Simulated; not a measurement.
# I3, PBE: a self-consistent calculation at fixed positions

Program: an electronic-structure code (development build), plane waves with its own PAW datasets. The cell is a crystal's, with a point defect. It was generated, and needn't be a real material.

## Input

Lengths are in Å, energies in eV and positions fractional. Keys for the starting density, mixing and convergence are left out.

```yaml
crystal:
  lattice:
    - [3.548997, 2.355361, -0.008814]
    - [3.560612, -2.373083, -0.040014]
    - [0.066852, -0.065184, -9.748139]
  atoms:
    - { symbol: I, position: [0.14889, 0.856884, 0.889084] }
    - { symbol: I, position: [0.329979, 0.63744, 0.37115] }
    - { symbol: I, position: [0.829196, 0.18595, 0.120292] }
kpoints:
  mp_grid: { grid: [5, 5, 2], shift: [0.5, 0.5, 0.0] }
magnetization:
  spin_polarized: false
scf:
  occupations: { method: fermi_dirac }
  lower_state_search: "off"
hamiltonian:
  pseudopotentials: { kind: paw }
  xc: pbe
basis:
  ecutwfc: 420
```

## Result

- Free energy: -22538.0349 eV per cell, -7512.6783 eV per atom (its zero depends on the PAW datasets)
- Energy extrapolated to zero smearing: -22537.9809 eV per cell
- Valence electrons: 51
- k-points at the start of the run: 26
- Spin: not polarised

Electrons near each atom are the smooth valence density's integral over a sphere (radii in Å: I 1.40). The spheres may overlap, only waves up to 11 Å⁻¹ are summed, and the values aren't ionic charges.

| Atom | Electrons |
|---|---|
| I 1 | 15.00 |
| I 2 | 14.94 |
| I 3 | 14.92 |

Long-wave Fourier components of the smooth valence density, as its integral over the cell times exp(-iG·r), in electrons:

| h k l | d, Å | Re | Im |
|---|---|---|---|
| 0 0 1 | 9.747 | 12.8 | -12.3 |
| 0 0 2 | 4.873 | 2.59 | 13.5 |
| 0 1 0 | 3.946 | 4.43 | 7.67 |
| 1 0 0 | 3.928 | 7.15 | -9.84 |
| 0 1 1 | 3.681 | 7.43 | 0.18 |
| 1 0 -1 | 3.648 | 7.65 | 2.52 |
| 1 0 1 | 3.639 | 18.7 | 12.0 |
| 0 1 -1 | 3.634 | 20.7 | -13.9 |
| 1 1 0 | 3.554 | 33.8 | 0.83 |
| 1 1 1 | 3.354 | 10.0 | -10.8 |
| 1 1 -1 | 3.325 | 7.66 | 5.60 |
| 0 0 3 | 3.249 | -4.10 | -5.88 |
| 0 1 2 | 3.095 | -23.7 | -3.88 |
| 1 0 -2 | 3.063 | -24.6 | 3.30 |

This state isn't known to be the ground state.
